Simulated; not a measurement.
# CsSn3Ga, r2SCAN: a self-consistent calculation at fixed positions

Program: an electronic-structure code (development build), plane waves with its own PAW datasets. The cell is a known structure type with other elements put in, then strained and with its atoms displaced. It was generated, and needn't be a real material.

## Input

Lengths are in Å, energies in eV and positions fractional. Keys for the starting density, mixing and convergence are left out.

```yaml
crystal:
  lattice:
    - [5.621345, 0.026773, -0.066461]
    - [0.026773, 5.392641, 0.141899]
    - [-0.066461, 0.141899, 5.605746]
  atoms:
    - { symbol: Cs, position: [0.996244, 0.995905, 0.982173] }
    - { symbol: Sn, position: [0.004464, 0.50194, 0.49424] }
    - { symbol: Sn, position: [0.504461, 0.005982, 0.477992] }
    - { symbol: Sn, position: [0.488897, 0.474023, 0.985224] }
    - { symbol: Ga, position: [0.506773, 0.498957, 0.486157] }
kpoints:
  mp_grid: { grid: [3, 4, 3], shift: [0.5, 0.0, 0.5] }
magnetization:
  spin_polarized: false
scf:
  occupations: { method: fermi_dirac }
  lower_state_search: "off"
hamiltonian:
  pseudopotentials: { kind: paw }
  xc: r2scan
basis:
  ecutwfc: 500
```

## Result

- Free energy: -27591.1471 eV per cell, -5518.2294 eV per atom (its zero depends on the PAW datasets)
- Energy extrapolated to zero smearing: -27591.1056 eV per cell
- Valence electrons: 64
- k-points at the start of the run: 19
- Spin: not polarised

Electrons near each atom are the smooth valence density's integral over a sphere (radii in Å: Cs 1.40, Sn 1.40, Ga 1.40). The spheres may overlap, only waves up to 11 Å⁻¹ are summed, and the values aren't ionic charges.

| Atom | Electrons |
|---|---|
| Cs 1 | 6.72 |
| Sn 2 | 12.09 |
| Sn 3 | 12.14 |
| Sn 4 | 12.09 |
| Ga 5 | 12.07 |

Long-wave Fourier components of the smooth valence density, as its integral over the cell times exp(-iG·r), in electrons:

| h k l | d, Å | Re | Im |
|---|---|---|---|
| 1 0 0 | 5.620 | -16.8 | -0.18 |
| 0 0 1 | 5.599 | -16.8 | -1.24 |
| 0 1 0 | 5.387 | -16.6 | -2.08 |
| 1 0 -1 | 4.015 | 4.82 | -2.54 |
| 0 1 1 | 3.986 | 5.31 | -1.69 |
| 1 0 1 | 3.920 | 4.96 | 0.48 |
| 1 1 0 | 3.910 | 4.70 | 3.19 |
| 1 -1 0 | 3.868 | 4.85 | -1.37 |
| 0 1 -1 | 3.785 | 4.94 | -0.64 |
| 1 -1 -1 | 3.266 | 19.9 | -2.29 |
| 1 1 1 | 3.237 | 19.4 | 3.43 |
| 1 1 -1 | 3.175 | 19.2 | -0.23 |
| 1 -1 1 | 3.106 | 18.8 | 1.39 |
| 2 0 0 | 2.810 | 34.1 | -0.42 |

This state isn't known to be the ground state.
